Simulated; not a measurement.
# Cd6Sn2, revPBE: a self-consistent calculation at fixed positions

Program: an electronic-structure code (development build), plane waves with its own PAW datasets. The cell is a known structure type with other elements put in, at an estimated volume. It was generated, and needn't be a real material.

## Input

Lengths are in Å, energies in eV and positions fractional. Keys for the starting density, mixing and convergence are left out.

```yaml
crystal:
  lattice:
    - [6.199013, 0.0, 0.0]
    - [0.0, 4.965235, 0.0]
    - [0.0, 0.0, 5.384977]
  atoms:
    - { symbol: Cd, position: [0.0, 0.25, 0.6631] }
    - { symbol: Cd, position: [0.5, 0.25, 0.6631] }
    - { symbol: Cd, position: [0.5, 0.75, 0.3369] }
    - { symbol: Cd, position: [0.0, 0.75, 0.3369] }
    - { symbol: Cd, position: [0.25, 0.75, 0.8277] }
    - { symbol: Cd, position: [0.75, 0.25, 0.1723] }
    - { symbol: Sn, position: [0.25, 0.25, 0.1687] }
    - { symbol: Sn, position: [0.75, 0.75, 0.8313] }
kpoints:
  mp_grid: { grid: [3, 4, 4], shift: [0.5, 0.5, 0.0] }
magnetization:
  spin_polarized: false
scf:
  occupations: { method: gaussian, width: 0.0623 }
  lower_state_search: "off"
hamiltonian:
  pseudopotentials: { kind: paw }
  xc: revpbe
basis:
  ecutwfc: 420
```

## Result

- Free energy: -61620.6071 eV per cell, -7702.5759 eV per atom (its zero depends on the PAW datasets)
- Energy extrapolated to zero smearing: -61620.6038 eV per cell
- Valence electrons: 148
- k-points at the start of the run: 12
- Spin: not polarised

Electrons near each atom are the smooth valence density's integral over a sphere (radii in Å: Cd 1.40, Sn 1.40). The spheres may overlap, only waves up to 11 Å⁻¹ are summed, and the values aren't ionic charges.

| Atom | Electrons |
|---|---|
| Cd 1 | 18.81 |
| Cd 2 | 18.81 |
| Cd 3 | 18.81 |
| Cd 4 | 18.81 |
| Cd 5 | 18.81 |
| Cd 6 | 18.81 |
| Sn 7 | 12.28 |
| Sn 8 | 12.28 |

Long-wave Fourier components of the smooth valence density, as its integral over the cell times exp(-iG·r), in electrons:

| h k l | d, Å | Re | Im |
|---|---|---|---|
| 0 0 1 | 5.385 | -8.57 | 0.00 |
| 1 0 1 | 4.065 | 10.4 | 0.00 |
| 1 0 -1 | 4.065 | -10.4 | 0.00 |
| 1 1 0 | 3.875 | 11.4 | 0.00 |
| 1 -1 0 | 3.875 | -11.4 | 0.00 |
| 0 1 1 | 3.650 | 8.40 | 0.00 |
| 0 1 -1 | 3.650 | -8.40 | 0.00 |
| 1 1 1 | 3.146 | 4.73 | 0.00 |
| 1 1 -1 | 3.146 | 4.73 | 0.00 |
| 1 -1 1 | 3.146 | -4.73 | 0.00 |
| 1 -1 -1 | 3.146 | -4.73 | 0.00 |
| 2 0 0 | 3.099 | 10.7 | 0.00 |
| 0 0 2 | 2.692 | -44.5 | 0.00 |
| 2 0 1 | 2.686 | -44.5 | 0.00 |

This state isn't known to be the ground state.
